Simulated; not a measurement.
# B2Fe2O6, PBEsol: a self-consistent calculation at fixed positions

Program: an electronic-structure code (development build), plane waves with its own PAW datasets. The cell matches entry 1511131 of the Crystallography Open Database, at 1.021 times its volume per atom.

## Input

Lengths are in Å, energies in eV and positions fractional. Keys for the starting density, mixing and convergence are left out.

```yaml
crystal:
  lattice:
    - [2.32923134, 1.34478116, 4.86490126]
    - [-2.32923134, 1.34478116, 4.86490126]
    - [0.0, -2.68956232, 4.86490126]
  atoms:
    - { symbol: B, position: [0.25, 0.25, 0.25] }
    - { symbol: B, position: [0.75, 0.75, 0.75] }
    - { symbol: Fe, position: [0.0, 0.0, 0.0] }
    - { symbol: Fe, position: [0.5, 0.5, 0.5] }
    - { symbol: O, position: [0.5481, 0.9519, 0.25] }
    - { symbol: O, position: [0.25, 0.5481, 0.9519] }
    - { symbol: O, position: [0.9519, 0.25, 0.5481] }
    - { symbol: O, position: [0.4519, 0.0481, 0.75] }
    - { symbol: O, position: [0.75, 0.4519, 0.0481] }
    - { symbol: O, position: [0.0481, 0.75, 0.4519] }
kpoints:
  mp_grid: { grid: [5, 5, 5], shift: [0.5, 0.5, 0.5] }
magnetization:
  spin_polarized: false
scf:
  occupations: { method: fermi_dirac }
  lower_state_search: "off"
hamiltonian:
  pseudopotentials: { kind: paw }
  xc: pbesol
basis:
  ecutwfc: 420
```

## Result

- Free energy: -12569.2401 eV per cell, -1256.9240 eV per atom (its zero depends on the PAW datasets)
- Energy extrapolated to zero smearing: -12569.0785 eV per cell
- Valence electrons: 74
- k-points at the start of the run: 19
- Spin: not polarised

Electrons near each atom are the smooth valence density's integral over a sphere (radii in Å: B 1.15, Fe 1.40, O 0.95). The spheres may overlap, only waves up to 11 Å⁻¹ are summed, and the values aren't ionic charges.

| Atom | Electrons |
|---|---|
| B 1 | 5.13 |
| B 2 | 5.13 |
| Fe 3 | 15.83 |
| Fe 4 | 15.83 |
| O 5 | 5.79 |
| O 6 | 5.79 |
| O 7 | 5.79 |
| O 8 | 5.79 |
| O 9 | 5.79 |
| O 10 | 5.79 |

Long-wave Fourier components of the smooth valence density, as its integral over the cell times exp(-iG·r), in electrons:

| h k l | d, Å | Re | Im |
|---|---|---|---|
| 0 1 1 | 3.531 | 17.6 | 0.00 |
| 1 0 1 | 3.531 | 17.6 | 0.00 |
| 1 1 0 | 3.531 | 17.6 | 0.00 |
| 1 1 2 | 2.706 | 26.5 | 0.00 |
| 1 2 1 | 2.706 | 26.5 | 0.00 |
| 2 1 1 | 2.706 | 26.5 | 0.00 |
| 2 2 2 | 2.433 | -4.46 | 0.00 |
| 0 1 -1 | 2.329 | 10.2 | 0.00 |
| 1 0 -1 | 2.329 | 10.2 | 0.00 |
| 1 -1 0 | 2.329 | 10.2 | 0.00 |
| 0 2 1 | 2.101 | 15.8 | 0.00 |
| 2 0 1 | 2.101 | -15.8 | 0.00 |
| 0 1 2 | 2.101 | -15.8 | 0.00 |
| 1 0 2 | 2.101 | 15.8 | 0.00 |

This state isn't known to be the ground state.
